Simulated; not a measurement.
# Pr2B6Re2, PBE: a self-consistent calculation at fixed positions

Program: an electronic-structure code (development build), plane waves with its own PAW datasets. The cell is a known structure type with other elements put in, then strained and with its atoms displaced. It was generated, and needn't be a real material.

## Input

Lengths are in Å, energies in eV and positions fractional. Keys for the starting density, mixing and convergence are left out.

```yaml
crystal:
  lattice:
    - [5.317839, 0.002741, -0.044934]
    - [-2.656546, 4.606997, 0.000587]
    - [-0.04504, -0.025325, 5.316622]
  atoms:
    - { symbol: Pr, position: [0.285306, 0.677399, 0.252839] }
    - { symbol: Pr, position: [0.682079, 0.348224, 0.764006] }
    - { symbol: B, position: [0.760709, 0.569169, 0.24242] }
    - { symbol: B, position: [0.224593, 0.757128, 0.73878] }
    - { symbol: B, position: [0.436044, 0.198657, 0.253759] }
    - { symbol: B, position: [0.221715, 0.420121, 0.747346] }
    - { symbol: B, position: [0.794287, 0.243664, 0.295079] }
    - { symbol: B, position: [0.538913, 0.757819, 0.798845] }
    - { symbol: Re, position: [0.006994, 0.004658, 0.992199] }
    - { symbol: Re, position: [0.014896, 0.023917, 0.484672] }
kpoints:
  mp_grid: { grid: [4, 4, 4], shift: [0.0, 0.5, 0.5] }
magnetization:
  spin_polarized: false
scf:
  occupations: { method: fermi_dirac }
  lower_state_search: "off"
hamiltonian:
  pseudopotentials: { kind: paw }
  xc: pbe
basis:
  ecutwfc: 420
```

## Result

- Free energy: -36542.8603 eV per cell, -3654.2860 eV per atom (its zero depends on the PAW datasets)
- Energy extrapolated to zero smearing: -36542.6526 eV per cell
- Valence electrons: 74
- k-points at the start of the run: 32
- Spin: not polarised

Electrons near each atom are the smooth valence density's integral over a sphere (radii in Å: Pr 1.40, B 1.15, Re 1.40). The spheres may overlap, only waves up to 11 Å⁻¹ are summed, and the values aren't ionic charges.

| Atom | Electrons |
|---|---|
| Pr 1 | 10.61 |
| Pr 2 | 10.53 |
| B 3 | 2.89 |
| B 4 | 3.03 |
| B 5 | 2.98 |
| B 6 | 3.10 |
| B 7 | 2.99 |
| B 8 | 3.01 |
| Re 9 | 13.65 |
| Re 10 | 13.69 |

Long-wave Fourier components of the smooth valence density, as its integral over the cell times exp(-iG·r), in electrons:

| h k l | d, Å | Re | Im |
|---|---|---|---|
| 0 0 1 | 5.316 | 0.62 | -0.63 |
| 0 1 0 | 4.608 | 10.8 | -1.33 |
| 1 0 0 | 4.607 | 14.6 | -2.54 |
| 1 -1 0 | 4.604 | 9.33 | -1.38 |
| 1 0 -1 | 3.516 | 6.58 | 2.87 |
| 0 1 -1 | 3.498 | -6.69 | 3.35 |
| 1 -1 -1 | 3.497 | -3.96 | -2.44 |
| 0 1 1 | 3.466 | 6.19 | -0.26 |
| 1 -1 1 | 3.463 | 4.99 | 0.50 |
| 1 0 1 | 3.449 | -7.99 | -0.72 |
| 1 1 0 | 2.661 | 22.6 | -2.52 |
| 1 -2 0 | 2.659 | 22.4 | 3.54 |
| 2 -1 0 | 2.659 | 22.2 | 1.96 |
| 0 0 2 | 2.658 | -1.36 | 4.11 |

This state isn't known to be the ground state.
